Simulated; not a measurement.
# SbSc, RPBE: a self-consistent calculation at fixed positions

Program: an electronic-structure code (development build), plane waves with its own PAW datasets. The cell is strained, with displaced atoms. It was generated, and needn't be a real material.

## Input

Lengths are in Å, energies in eV and positions fractional. Keys for the starting density, mixing and convergence are left out.

```yaml
crystal:
  lattice:
    - [0.001958, 3.031159, 3.056508]
    - [3.003352, 0.0241, 3.034366]
    - [3.007501, 3.013166, 0.019951]
  atoms:
    - { symbol: Sb, position: [0.517288, 0.525947, 0.506278] }
    - { symbol: Sc, position: [0.900012, 0.011152, 0.892577] }
kpoints:
  mp_grid: { grid: [5, 5, 5], shift: [0.0, 0.0, 0.5] }
magnetization:
  spin_polarized: false
scf:
  occupations: { method: gaussian, width: 0.2412 }
  lower_state_search: "off"
hamiltonian:
  pseudopotentials: { kind: paw }
  xc: rpbe
basis:
  ecutwfc: 420
```

## Result

- Free energy: -8633.4468 eV per cell, -4316.7234 eV per atom (its zero depends on the PAW datasets)
- Energy extrapolated to zero smearing: -8633.4467 eV per cell
- Valence electrons: 26
- k-points at the start of the run: 63
- Spin: not polarised

Electrons near each atom are the smooth valence density's integral over a sphere (radii in Å: Sb 1.40, Sc 1.40). The spheres may overlap, only waves up to 11 Å⁻¹ are summed, and the values aren't ionic charges.

| Atom | Electrons |
|---|---|
| Sb 1 | 13.46 |
| Sc 2 | 9.69 |

Long-wave Fourier components of the smooth valence density, as the integral over the cell of the density times exp(-iG·r), in electrons:

| h k l | d, Å | Re | Im |
|---|---|---|---|
| 1 1 1 | 3.501 | -7.32 | 9.87 |
| 1 0 0 | 3.498 | -4.31 | 5.28 |
| 0 0 1 | 3.470 | -4.53 | 4.82 |
| 0 1 0 | 3.464 | -2.87 | 1.13 |
| 1 1 0 | 3.035 | 14.1 | 0.96 |
| 1 0 1 | 3.010 | 10.4 | 4.69 |
| 0 1 1 | 3.004 | 13.9 | 1.80 |
| 2 1 1 | 2.152 | 4.46 | 1.77 |
| 1 0 -1 | 2.136 | 10.8 | -0.64 |
| 1 2 1 | 2.135 | 7.38 | 1.29 |
| 1 1 2 | 2.129 | 4.37 | 2.08 |
| 1 -1 0 | 2.124 | 9.54 | 3.13 |
| 0 1 -1 | 2.123 | 9.36 | -3.71 |
| 2 1 0 | 1.834 | -3.42 | 5.35 |

This state isn't known to be the ground state.
